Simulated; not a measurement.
# AuAl, PBE: a self-consistent calculation at fixed positions

Program: an electronic-structure code (development build), plane waves with its own PAW datasets. The system is an isolated atom, molecule or cluster in a periodic box.

## Input

Lengths are in Å, energies in eV and positions fractional. Keys for the starting density, mixing and convergence are left out.

```yaml
crystal:
  lattice:
    - [9.17669, 0.0, 0.0]
    - [0.0, 10.324154, 0.0]
    - [0.0, 0.0, 9.267105]
  atoms:
    - { symbol: Au, position: [0.25121, 0.731829, 0.736228] }
    - { symbol: Al, position: [0.12675, 0.561166, 0.619042] }
kpoints:
  mp_grid: { grid: [1, 1, 1], shift: [0.0, 0.0, 0.0] }
magnetization:
  spin_polarized: false
scf:
  occupations: { method: fermi_dirac }
  lower_state_search: "off"
hamiltonian:
  pseudopotentials: { kind: paw }
  xc: pbe
basis:
  ecutwfc: 420
```

## Result

- Free energy: -13683.9982 eV per cell, -6841.9991 eV per atom (its zero depends on the PAW datasets)
- Energy extrapolated to zero smearing: -13683.9982 eV per cell
- Valence electrons: 22
- k-points at the start of the run: 1
- Spin: not polarised

Electrons near each atom are the smooth valence density's integral over a sphere (radii in Å: Au 1.40, Al 1.40). The spheres may overlap, only waves up to 11 Å⁻¹ are summed, and the values aren't ionic charges.

| Atom | Electrons |
|---|---|
| Au 1 | 17.79 |
| Al 2 | 1.79 |

Long-wave Fourier components of the smooth valence density, as its integral over the cell times exp(-iG·r), in electrons:

| h k l | d, Å | Re | Im |
|---|---|---|---|
| 0 1 0 | 10.324 | -4.36 | 19.1 |
| 0 0 1 | 9.267 | -3.33 | 19.6 |
| 1 0 0 | 9.177 | 1.54 | -19.8 |
| 0 1 1 | 6.896 | -16.1 | -5.27 |
| 0 1 -1 | 6.896 | 19.2 | 1.24 |
| 1 1 0 | 6.859 | 16.5 | 3.69 |
| 1 -1 0 | 6.859 | -19.0 | 2.95 |
| 1 0 1 | 6.521 | 17.0 | 3.33 |
| 1 0 -1 | 6.521 | -19.0 | 1.70 |
| 1 1 1 | 5.513 | -3.74 | 14.7 |
| 1 1 -1 | 5.513 | 1.96 | -17.1 |
| 1 -1 1 | 5.513 | 0.15 | -18.0 |
| 1 -1 -1 | 5.513 | 5.08 | 16.5 |
| 0 2 0 | 5.162 | -14.5 | -4.75 |

This state isn't known to be the ground state.
